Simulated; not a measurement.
# Se4CrNb2, r2SCAN +U: a self-consistent calculation at fixed positions

Program: an electronic-structure code (development build), plane waves with its own PAW datasets. The cell is strained, with displaced atoms. It was generated, and needn't be a real material.

## Input

Lengths are in Å, energies in eV and positions fractional. Keys for the starting density, mixing and convergence are left out.

```yaml
crystal:
  lattice:
    - [0.124857, 3.465539, -0.049194]
    - [3.975858, -1.667873, 5.583198]
    - [2.811892, 0.186719, -5.35761]
  atoms:
    - { symbol: Se, position: [0.743737, 0.273251, 0.9942] }
    - { symbol: Se, position: [0.404738, 0.756227, 0.011314] }
    - { symbol: Cr, position: [0.984272, 0.981524, 0.935517], spin: 3.0 }
    - { symbol: Se, position: [0.866221, 0.788009, 0.561464] }
    - { symbol: Se, position: [0.139207, 0.197905, 0.492056] }
    - { symbol: Nb, position: [0.253162, 0.516784, 0.303693], spin: 1.0 }
    - { symbol: Nb, position: [0.70584, 0.516614, 0.724897], spin: 1.0 }
kpoints:
  mp_grid: { grid: [5, 3, 4], shift: [0.0, 0.0, 0.0] }
magnetization:
  spin_polarized: true
scf:
  occupations: { method: fermi_dirac, width: 0.0718 }
hamiltonian:
  pseudopotentials: { kind: paw }
  xc: r2scan
  hubbard:
    projectors: all-electron-ortho-atomic
    sites:
      - { species: Cr, l: d, u_eff: 6.93 }
      - { species: Nb, l: d, u_eff: 0.68 }
      - { species: Se, l: p, u_eff: 0.0 }
    v: [{ species: [Cr, Se], l: [d, p], v: 1.6, r_cut: 2.476 }]
basis:
  ecutwfc: 500
```

## Result

- Free energy: -34420.5320 eV per cell, -4917.2189 eV per atom (its zero depends on the PAW datasets)
- Energy extrapolated to zero smearing: -34420.5113 eV per cell
- Valence electrons: 104
- k-points at the start of the run: 31
- Spin: collinear
- Total spin moment of the cell: about 3.8 μB

Electrons near each atom are the smooth valence density's integral over a sphere (radii in Å: Se 1.40, Cr 1.40, Nb 1.40). The spheres may overlap, only waves up to 11 Å⁻¹ are summed, and the values aren't ionic charges. The spin moments are the program's own, from other spheres that don't overlap.

| Atom | Electrons | Spin moment, μB |
|---|---|---|
| Se 1 | 15.48 | -0.07 |
| Se 2 | 15.61 | -0.06 |
| Cr 3 | 13.92 | 3.29 |
| Se 4 | 15.79 | -0.05 |
| Se 5 | 15.13 | -0.04 |
| Nb 6 | 11.43 | -0.13 |
| Nb 7 | 11.67 | 0.06 |

Long-wave Fourier components of the smooth valence density, as the integral over the cell of the density times exp(-iG·r), in electrons:

| h k l | d, Å | Re | Im |
|---|---|---|---|
| 0 1 0 | 6.153 | -2.70 | 4.19 |
| 0 1 -1 | 5.436 | 12.0 | -3.67 |
| 0 0 1 | 5.412 | 6.98 | 9.35 |
| 0 2 -1 | 3.402 | 4.67 | 8.20 |
| 0 1 1 | 3.385 | 1.31 | 5.67 |
| 1 0 0 | 3.374 | 13.0 | 5.62 |
| 1 -1 0 | 3.285 | 14.8 | 6.22 |
| 1 -1 1 | 3.082 | -12.4 | 16.6 |
| 0 2 0 | 3.076 | -17.5 | 1.73 |
| 0 1 -2 | 3.021 | 12.6 | -6.30 |
| 1 0 -1 | 2.926 | 3.19 | 2.64 |
| 1 0 1 | 2.804 | -29.8 | 12.1 |
| 0 2 -2 | 2.718 | -41.2 | -9.88 |
| 1 1 0 | 2.713 | 14.8 | -8.08 |

This state isn't known to be the ground state.
